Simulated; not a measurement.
# Ti2Se2, HSE06: a self-consistent calculation at fixed positions

Program: an electronic-structure code (development build), plane waves with its own PAW datasets. The cell is a known structure type with other elements put in, at an estimated volume. It was generated, and needn't be a real material.

## Input

Lengths are in Å, energies in eV and positions fractional. Keys for the starting density, mixing and convergence are left out.

```yaml
crystal:
  lattice:
    - [1.82571, 3.16222, 0.0]
    - [-1.82571, 3.16222, 0.0]
    - [0.0, 0.0, 6.108127]
  atoms:
    - { symbol: Ti, position: [0.0, 0.0, 0.0], spin: 1.0 }
    - { symbol: Ti, position: [0.0, 0.0, 0.5], spin: -1.0 }
    - { symbol: Se, position: [0.3333, 0.3334, 0.25] }
    - { symbol: Se, position: [0.6666, 0.6667, 0.75] }
kpoints:
  mp_grid: { grid: [6, 6, 3], shift: [0, 0, 0] }
magnetization:
  spin_polarized: true
scf:
  occupations: { method: fermi_dirac, width: 0.0402 }
hamiltonian:
  pseudopotentials: { kind: paw }
  xc: hse06
basis:
  ecutwfc: 420
```

## Result

- Free energy: -15943.8633 eV per cell, -3985.9658 eV per atom (its zero depends on the PAW datasets)
- Energy extrapolated to zero smearing: -15943.8633 eV per cell
- Valence electrons: 56
- k-points at the start of the run: 34
- Spin: collinear
- Total spin moment of the cell: about 0.0 μB

Electrons near each atom are the smooth valence density's integral over a sphere (radii in Å: Ti 1.40, Se 1.40). The spheres may overlap, only waves up to 11 Å⁻¹ are summed, and the values aren't ionic charges. The spin moments are the program's own, from other spheres that don't overlap.

| Atom | Electrons | Spin moment, μB |
|---|---|---|
| Ti 1 | 11.02 | 1.28 |
| Ti 2 | 11.02 | -1.28 |
| Se 3 | 15.39 | 0.00 |
| Se 4 | 15.39 | 0.00 |

Long-wave Fourier components of the smooth valence density, as its integral over the cell times exp(-iG·r), in electrons:

| h k l | d, Å | Re | Im |
|---|---|---|---|
| 1 0 0 | 3.162 | 3.99 | 0.00 |
| 0 1 0 | 3.162 | 3.99 | 0.00 |
| 1 1 0 | 3.162 | 4.06 | 0.00 |
| 0 0 2 | 3.054 | -7.36 | 0.00 |
| 1 0 1 | 2.808 | -18.1 | -0.01 |
| 1 0 -1 | 2.808 | 18.1 | 0.01 |
| 0 1 1 | 2.808 | -18.1 | 0.01 |
| 0 1 -1 | 2.808 | 18.1 | -0.01 |
| 1 1 1 | 2.808 | 18.0 | 0.00 |
| 1 1 -1 | 2.808 | -18.0 | 0.00 |
| 1 0 2 | 2.197 | 19.3 | 0.00 |
| 1 0 -2 | 2.197 | 19.3 | 0.00 |
| 0 1 2 | 2.197 | 19.3 | 0.00 |
| 0 1 -2 | 2.197 | 19.3 | 0.00 |

This state isn't known to be the ground state.
